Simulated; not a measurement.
# Pb2Au4Zr2S8, RPBE: a self-consistent calculation at fixed positions

Program: an electronic-structure code (development build), plane waves with its own PAW datasets. The cell is a known structure type with other elements put in, at an estimated volume, with no exact symmetry. It was generated, and needn't be a real material.

## Input

Lengths are in Å, energies in eV and positions fractional. Keys for the starting density, mixing and convergence are left out.

```yaml
crystal:
  lattice:
    - [0.02358688, 7.79164826, -0.23275049]
    - [7.60485617, -3.87363412, 0.21620417]
    - [2.09427106, 0.18712059, -5.73500868]
  atoms:
    - { symbol: Pb, position: [0.615243, 0.00095, 0.747898] }
    - { symbol: Pb, position: [0.377334, 0.992952, 0.258007] }
    - { symbol: Au, position: [0.627806, 0.502073, 0.759491] }
    - { symbol: Au, position: [0.122011, 0.496412, 0.735883] }
    - { symbol: Au, position: [0.376837, 0.508689, 0.227011] }
    - { symbol: Au, position: [0.869181, 0.494999, 0.274957] }
    - { symbol: Zr, position: [0.124805, 0.998919, 0.744447] }
    - { symbol: Zr, position: [0.883544, 0.997837, 0.243243] }
    - { symbol: S, position: [0.213819, 0.195893, 0.00274] }
    - { symbol: S, position: [0.996799, 0.811937, 0.496325] }
    - { symbol: S, position: [0.803573, 0.802935, 0.014733] }
    - { symbol: S, position: [0.990515, 0.200021, 0.505026] }
    - { symbol: S, position: [0.449208, 0.217147, 0.531037] }
    - { symbol: S, position: [0.230243, 0.788838, 0.975676] }
    - { symbol: S, position: [0.5633, 0.787588, 0.465183] }
    - { symbol: S, position: [0.757839, 0.213113, 0.042371] }
kpoints:
  mp_grid: { grid: [3, 3, 3], shift: [0.0, 0.0, 0.5] }
magnetization:
  spin_polarized: false
scf:
  occupations: { method: gaussian, width: 0.1438 }
  lower_state_search: "off"
hamiltonian:
  pseudopotentials: { kind: paw }
  xc: rpbe
basis:
  ecutwfc: 420
```

## Result

- Free energy: -92125.5447 eV per cell, -5757.8465 eV per atom (its zero depends on the PAW datasets)
- Energy extrapolated to zero smearing: -92125.5207 eV per cell
- Valence electrons: 176
- k-points at the start of the run: 14
- Spin: not polarised

Electrons near each atom are the smooth valence density's integral over a sphere (radii in Å: Pb 1.40, Au 1.40, Zr 1.40, S 1.32). The spheres may overlap, only waves up to 11 Å⁻¹ are summed, and the values aren't ionic charges.

| Atom | Electrons |
|---|---|
| Pb 1 | 12.00 |
| Pb 2 | 12.03 |
| Au 3 | 17.54 |
| Au 4 | 17.53 |
| Au 5 | 17.54 |
| Au 6 | 17.54 |
| Zr 7 | 10.34 |
| Zr 8 | 10.43 |
| S 9 | 5.44 |
| S 10 | 5.51 |
| S 11 | 5.50 |
| S 12 | 5.39 |
| S 13 | 5.39 |
| S 14 | 5.36 |
| S 15 | 5.39 |
| S 16 | 5.32 |

Long-wave Fourier components of the smooth valence density, as its integral over the cell times exp(-iG·r), in electrons:

| h k l | d, Å | Re | Im |
|---|---|---|---|
| 0 1 0 | 7.188 | -12.4 | 0.72 |
| 1 -1 0 | 6.886 | 1.53 | -0.96 |
| 1 0 0 | 6.800 | 1.35 | 0.89 |
| 0 0 1 | 5.754 | -1.34 | -0.85 |
| 0 1 1 | 5.459 | 1.77 | -0.12 |
| 1 0 1 | 4.933 | -1.34 | -1.64 |
| 1 -1 -1 | 4.661 | 1.45 | 1.52 |
| 1 -1 1 | 4.205 | 2.41 | 1.18 |
| 1 -2 0 | 4.108 | -1.68 | -3.08 |
| 1 1 0 | 4.053 | -1.80 | -2.06 |
| 1 0 -1 | 3.998 | -2.11 | -1.94 |
| 1 1 1 | 3.942 | 3.69 | -0.23 |
| 0 1 -1 | 3.906 | -1.37 | 0.93 |
| 2 -1 0 | 3.890 | 1.34 | 0.06 |

This state isn't known to be the ground state.
